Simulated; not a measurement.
# Rb3F6Tl, a composed functional: a self-consistent calculation at fixed positions

Program: an electronic-structure code (development build), plane waves with its own PAW datasets. The cell is strained, with displaced atoms. It was generated, and needn't be a real material.

## Input

Lengths are in Å, energies in eV and positions fractional. Keys for the starting density, mixing and convergence are left out.

```yaml
crystal:
  lattice:
    - [0.107902, 6.828901, -0.093079]
    - [6.153759, 0.107902, -0.055057]
    - [3.170584, 3.535609, -4.895329]
  atoms:
    - { symbol: Rb, position: [0.498058, 0.500217, 0.001074] }
    - { symbol: F, position: [0.204781, 0.206198, 0.582936] }
    - { symbol: F, position: [0.783103, 0.788962, 0.420758] }
    - { symbol: Rb, position: [0.751718, 0.248522, 0.496851] }
    - { symbol: Rb, position: [0.246623, 0.742468, 0.507868] }
    - { symbol: F, position: [0.993164, 0.285653, 0.99526] }
    - { symbol: F, position: [0.287639, 0.996415, 0.000338] }
    - { symbol: F, position: [0.000258, 0.701299, 0.004359] }
    - { symbol: F, position: [0.711138, 0.999511, 0.990289] }
    - { symbol: Tl, position: [0.00399, 0.010706, 0.994936] }
kpoints:
  mp_grid: { grid: [2, 2, 2], shift: [0, 0, 0] }
magnetization:
  spin_polarized: false
scf:
  occupations: { method: fermi_dirac }
hamiltonian:
  pseudopotentials: { kind: paw }
  xc: { preset: r2scan0, exx: 0.18 }
total_charge: -1
basis:
  ecutwfc: 500
```

## Result

The hybrid ran on the mesh above. Its free energy and density were then corrected to a 4×4×4 mesh, by adding the change that an r2SCAN run showed between the two meshes.

- Free energy: -26141.8875 eV per cell, -2614.1887 eV per atom (its zero depends on the PAW datasets)
- Valence electrons: 83
- k-points at the start of the run: 8
- Spin: not polarised

Electrons near each atom are the smooth valence density's integral over a sphere (radii in Å: Rb 1.40, F 0.96, Tl 1.40). The spheres may overlap, only waves up to 11 Å⁻¹ are summed, and the values aren't ionic charges.

| Atom | Electrons |
|---|---|
| Rb 1 | 7.48 |
| F 2 | 6.81 |
| F 3 | 6.79 |
| Rb 4 | 7.50 |
| Rb 5 | 7.49 |
| F 6 | 7.02 |
| F 7 | 6.83 |
| F 8 | 6.87 |
| F 9 | 6.81 |
| Tl 10 | 13.00 |

Long-wave Fourier components of the smooth valence density, as its integral over the cell times exp(-iG·r), in electrons:

| h k l | d, Å | Re | Im |
|---|---|---|---|
| 1 0 1 | 5.642 | 16.9 | 0.29 |
| 1 0 0 | 5.500 | 17.1 | 0.07 |
| 0 1 1 | 5.224 | 16.7 | 0.16 |
| 0 1 0 | 5.146 | 16.4 | -0.54 |
| 0 0 1 | 4.819 | 18.0 | 0.97 |
| 1 1 1 | 4.646 | 10.1 | -0.51 |
| 1 -1 0 | 4.496 | 9.28 | 1.13 |
| 2 0 1 | 3.412 | 35.5 | 0.78 |
| 1 1 2 | 3.398 | 6.17 | -0.88 |
| 1 -1 1 | 3.297 | 4.40 | 0.10 |
| 1 1 0 | 3.294 | 5.70 | -1.06 |
| 1 -1 -1 | 3.278 | 5.57 | -0.10 |
| 0 2 1 | 3.075 | 32.8 | -0.39 |
| 1 0 2 | 2.938 | 2.26 | 0.22 |

This state isn't known to be the ground state.
